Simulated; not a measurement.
# MoCl2, PBE with spin-orbit coupling: a self-consistent calculation at fixed positions

Program: an electronic-structure code (development build), plane waves with its own PAW datasets. The cell is a known structure type with other elements put in, then strained and with its atoms displaced. It was generated, and needn't be a real material.

## Input

Lengths are in Å, energies in eV and positions fractional. Keys for the starting density, mixing and convergence are left out.

```yaml
crystal:
  lattice:
    - [1.896117, 3.152093, 0.028678]
    - [-1.746774, 3.06587, 0.063713]
    - [-1.85399, 1.08066, 6.049687]
  atoms:
    - { symbol: Mo, position: [0.977537, 0.012471, 0.998717] }
    - { symbol: Cl, position: [0.275805, 0.512868, 0.749913] }
    - { symbol: Cl, position: [0.742315, 0.496966, 0.252497] }
kpoints:
  mp_grid: { grid: [6, 6, 3], shift: [0.5, 0.5, 0.5] }
magnetization:
  noncollinear: true
  spin_orbit: true
scf:
  occupations: { method: fermi_dirac, width: 0.0112 }
hamiltonian:
  pseudopotentials: { kind: paw_fr }
  xc: pbe
basis:
  ecutwfc: 420
```

## Result

- Free energy: -7116.8742 eV per cell, -2372.2914 eV per atom (its zero depends on the PAW datasets)
- Energy extrapolated to zero smearing: -7116.8736 eV per cell
- Valence electrons: 28
- k-points at the start of the run: 54
- Spin: spinor wavefunctions, with every site's spin moment under 0.01 μB

Electrons near each atom are the smooth valence density's integral over a sphere (radii in Å: Mo 1.40, Cl 1.28). The spheres may overlap, only waves up to 11 Å⁻¹ are summed, and the values aren't ionic charges.

| Atom | Electrons |
|---|---|
| Mo 1 | 12.37 |
| Cl 2 | 6.25 |
| Cl 3 | 6.24 |

Long-wave Fourier components of the smooth valence density, as its integral over the cell times exp(-iG·r), in electrons:

| h k l | d, Å | Re | Im |
|---|---|---|---|
| 0 0 1 | 6.014 | 11.7 | 0.09 |
| 1 0 0 | 3.157 | 7.23 | 1.19 |
| 0 1 1 | 3.049 | 7.48 | -0.54 |
| 1 1 0 | 3.045 | 8.87 | 0.40 |
| 1 0 -1 | 3.025 | 0.73 | 1.41 |
| 0 0 2 | 3.007 | 0.77 | 0.23 |
| 1 1 1 | 2.964 | 0.86 | 1.20 |
| 0 1 0 | 2.883 | 0.82 | -0.38 |
| 1 0 1 | 2.611 | 11.9 | 0.65 |
| 0 1 2 | 2.580 | 11.8 | -0.65 |
| 1 1 -1 | 2.522 | 11.3 | -0.05 |
| 1 0 -2 | 2.400 | 6.40 | 0.73 |
| 1 1 2 | 2.389 | 5.16 | 0.55 |
| 0 1 -1 | 2.305 | 5.74 | -0.49 |

A later search on this cell and these settings reached a state 34 meV per atom lower, so the state above isn't the ground state.
